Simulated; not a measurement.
# BiRbF6, PBE: a self-consistent calculation at fixed positions

Program: an electronic-structure code (development build), plane waves with its own PAW datasets. The cell matches entry 1527498 of the Crystallography Open Database, at 1.006 times its volume per atom.

## Input

Lengths are in Å, energies in eV and positions fractional. Keys for the starting density, mixing and convergence are left out.

```yaml
crystal:
  lattice:
    - [3.863183, 2.230407, 2.634569]
    - [-3.863183, 2.230407, 2.634569]
    - [0.0, -4.460824, 2.634569]
  atoms:
    - { symbol: Bi, position: [0.0, 0.0, 0.0] }
    - { symbol: Rb, position: [0.5, 0.5, 0.5] }
    - { symbol: F, position: [0.716, 0.789, 0.103] }
    - { symbol: F, position: [0.103, 0.716, 0.789] }
    - { symbol: F, position: [0.789, 0.103, 0.716] }
    - { symbol: F, position: [0.284, 0.211, 0.897] }
    - { symbol: F, position: [0.897, 0.284, 0.211] }
    - { symbol: F, position: [0.211, 0.897, 0.284] }
kpoints:
  mp_grid: { grid: [4, 4, 4], shift: [0.5, 0.5, 0.5] }
magnetization:
  spin_polarized: false
scf:
  occupations: { method: fermi_dirac, width: 0.0316 }
  lower_state_search: "off"
hamiltonian:
  pseudopotentials: { kind: paw }
  xc: pbe
basis:
  ecutwfc: 420
```

## Result

- Free energy: -20513.6073 eV per cell, -2564.2009 eV per atom (its zero depends on the PAW datasets)
- Energy extrapolated to zero smearing: -20513.6073 eV per cell
- Valence electrons: 66
- k-points at the start of the run: 12
- Spin: not polarised

Electrons near each atom are the smooth valence density's integral over a sphere (radii in Å: Bi 1.40, Rb 1.40, F 0.96). The spheres may overlap, only waves up to 11 Å⁻¹ are summed, and the values aren't ionic charges.

| Atom | Electrons |
|---|---|
| Bi 1 | 14.22 |
| Rb 2 | 7.44 |
| F 3 | 6.77 |
| F 4 | 6.77 |
| F 5 | 6.77 |
| F 6 | 6.77 |
| F 7 | 6.77 |
| F 8 | 6.77 |

Long-wave Fourier components of the smooth valence density, as its integral over the cell times exp(-iG·r), in electrons:

| h k l | d, Å | Re | Im |
|---|---|---|---|
| 0 0 1 | 5.107 | 15.5 | 0.00 |
| 1 0 0 | 5.107 | 15.5 | 0.00 |
| 0 1 0 | 5.107 | 15.5 | 0.00 |
| 0 1 -1 | 3.863 | 11.8 | 0.00 |
| 1 0 -1 | 3.863 | 11.8 | 0.00 |
| 1 -1 0 | 3.863 | 11.8 | 0.00 |
| 1 0 1 | 3.403 | 15.8 | 0.00 |
| 0 1 1 | 3.403 | 15.8 | 0.00 |
| 1 1 0 | 3.403 | 15.8 | 0.00 |
| 1 1 -1 | 3.081 | 10.4 | 0.00 |
| 1 -1 1 | 3.081 | 10.4 | 0.00 |
| 1 -1 -1 | 3.081 | 10.4 | 0.00 |
| 1 1 1 | 2.635 | -20.4 | 0.00 |
| 0 0 2 | 2.553 | -5.28 | 0.00 |

This state isn't known to be the ground state.
